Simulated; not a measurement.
# Co2Au4, a composed functional: a self-consistent calculation at fixed positions

Program: an electronic-structure code (development build), plane waves with its own PAW datasets. The cell is a known structure type with other elements put in, then strained and with its atoms displaced. It was generated, and needn't be a real material.

## Input

Lengths are in Å, energies in eV and positions fractional. Keys for the starting density, mixing and convergence are left out.

```yaml
crystal:
  lattice:
    - [3.301791, 0.023804, 0.028242]
    - [0.032506, 4.524925, 0.027771]
    - [0.045818, 0.032994, 5.53735]
  atoms:
    - { symbol: Co, position: [0.937492, 0.989555, 0.994534] }
    - { symbol: Co, position: [0.48579, 0.484458, 0.519309] }
    - { symbol: Au, position: [0.999408, 0.246214, 0.364828] }
    - { symbol: Au, position: [0.524739, 0.256563, 0.849687] }
    - { symbol: Au, position: [0.988469, 0.770828, 0.634652] }
    - { symbol: Au, position: [0.493201, 0.734665, 0.137817] }
kpoints:
  mp_grid: { grid: [5, 4, 3], shift: [0.0, 0.0, 0.5] }
magnetization:
  spin_polarized: false
scf:
  occupations: { method: fermi_dirac }
  lower_state_search: "off"
hamiltonian:
  pseudopotentials: { kind: paw }
  xc:
    exchange: { pbe: { weight: 1.0, kappa: 0.913, mu: 0.1057 } }
    correlation: { pbe: { weight: 1.0, beta: 0.0444 } }
basis:
  ecutwfc: 420
```

## Result

- Free energy: -62077.7752 eV per cell, -10346.2959 eV per atom (its zero depends on the PAW datasets)
- Energy extrapolated to zero smearing: -62077.6457 eV per cell
- Valence electrons: 110
- k-points at the start of the run: 31
- Spin: not polarised

Electrons near each atom are the smooth valence density's integral over a sphere (radii in Å: Co 1.39, Au 1.40). The spheres may overlap, only waves up to 11 Å⁻¹ are summed, and the values aren't ionic charges.

| Atom | Electrons |
|---|---|
| Co 1 | 19.09 |
| Co 2 | 18.90 |
| Au 3 | 18.43 |
| Au 4 | 18.71 |
| Au 5 | 18.45 |
| Au 6 | 18.45 |

Long-wave Fourier components of the smooth valence density, as its integral over the cell times exp(-iG·r), in electrons:

| h k l | d, Å | Re | Im |
|---|---|---|---|
| 0 0 1 | 5.537 | -1.35 | 3.15 |
| 0 1 0 | 4.524 | 0.29 | -0.63 |
| 0 1 1 | 3.524 | 25.6 | 3.44 |
| 0 1 -1 | 3.483 | 23.3 | 2.63 |
| 1 0 0 | 3.301 | -0.81 | 6.27 |
| 1 0 1 | 2.857 | -7.23 | 4.38 |
| 1 0 -1 | 2.815 | -2.34 | 7.46 |
| 0 0 2 | 2.768 | 16.1 | -2.49 |
| 1 1 0 | 2.685 | 26.7 | 7.33 |
| 1 -1 0 | 2.649 | 24.6 | 3.96 |
| 1 1 1 | 2.436 | -28.5 | 4.63 |
| 1 1 -1 | 2.397 | 28.9 | -0.14 |
| 1 -1 1 | 2.396 | 25.7 | 5.88 |
| 1 -1 -1 | 2.384 | -29.9 | 2.42 |

This state isn't known to be the ground state.
